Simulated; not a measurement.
# NaBiCs2Cl6, PBE: a self-consistent calculation at fixed positions

Program: an electronic-structure code (development build), plane waves with its own PAW datasets. The cell is strained, with displaced atoms. It was generated, and needn't be a real material.

## Input

Lengths are in Å, energies in eV and positions fractional. Keys for the starting density, mixing and convergence are left out.

```yaml
crystal:
  lattice:
    - [0.010257, 5.296396, 5.33002]
    - [5.295671, 0.018352, 5.321925]
    - [5.301796, 5.294426, 0.012227]
  atoms:
    - { symbol: Na, position: [0.020541, 0.005644, 0.998912] }
    - { symbol: Bi, position: [0.507821, 0.47208, 0.512722] }
    - { symbol: Cs, position: [0.261717, 0.245797, 0.252577] }
    - { symbol: Cs, position: [0.750317, 0.758357, 0.732085] }
    - { symbol: Cl, position: [0.752346, 0.234019, 0.244322] }
    - { symbol: Cl, position: [0.240169, 0.769186, 0.243943] }
    - { symbol: Cl, position: [0.265284, 0.773175, 0.754268] }
    - { symbol: Cl, position: [0.753558, 0.261539, 0.744427] }
    - { symbol: Cl, position: [0.259912, 0.230959, 0.759702] }
    - { symbol: Cl, position: [0.757088, 0.729674, 0.271469] }
kpoints:
  mp_grid: { grid: [3, 3, 3], shift: [0.5, 0.5, 0.0] }
magnetization:
  spin_polarized: false
scf:
  occupations: { method: fermi_dirac }
  lower_state_search: "off"
hamiltonian:
  pseudopotentials: { kind: paw }
  xc: pbe
basis:
  ecutwfc: 420
```

## Result

- Free energy: -31716.9870 eV per cell, -3171.6987 eV per atom (its zero depends on the PAW datasets)
- Energy extrapolated to zero smearing: -31716.9870 eV per cell
- Valence electrons: 84
- k-points at the start of the run: 14
- Spin: not polarised

Electrons near each atom are the smooth valence density's integral over a sphere (radii in Å: Na 1.40, Bi 1.40, Cs 1.40, Cl 1.28). The spheres may overlap, only waves up to 11 Å⁻¹ are summed, and the values aren't ionic charges.

| Atom | Electrons |
|---|---|
| Na 1 | 8.52 |
| Bi 2 | 12.60 |
| Cs 3 | 6.68 |
| Cs 4 | 6.68 |
| Cl 5 | 6.23 |
| Cl 6 | 6.23 |
| Cl 7 | 6.22 |
| Cl 8 | 6.25 |
| Cl 9 | 6.26 |
| Cl 10 | 6.22 |

Long-wave Fourier components of the smooth valence density, as the integral over the cell of the density times exp(-iG·r), in electrons:

| h k l | d, Å | Re | Im |
|---|---|---|---|
| 1 1 1 | 6.136 | -0.61 | -2.01 |
| 1 0 0 | 6.120 | -4.82 | -0.46 |
| 0 0 1 | 6.117 | -5.06 | 0.97 |
| 0 1 0 | 6.107 | -1.76 | -2.31 |
| 1 1 0 | 5.320 | 18.4 | -1.80 |
| 0 1 1 | 5.294 | 18.8 | 0.28 |
| 1 0 1 | 5.286 | 18.5 | -5.54 |
| 2 1 1 | 3.757 | 15.5 | -2.65 |
| 1 2 1 | 3.754 | 16.2 | -0.71 |
| 1 0 -1 | 3.751 | 16.0 | -1.44 |
| 1 1 2 | 3.746 | 16.1 | -1.50 |
| 0 1 -1 | 3.743 | 16.0 | 0.52 |
| 1 -1 0 | 3.735 | 15.7 | -5.39 |
| 2 2 1 | 3.210 | 0.77 | -4.04 |

This state isn't known to be the ground state.
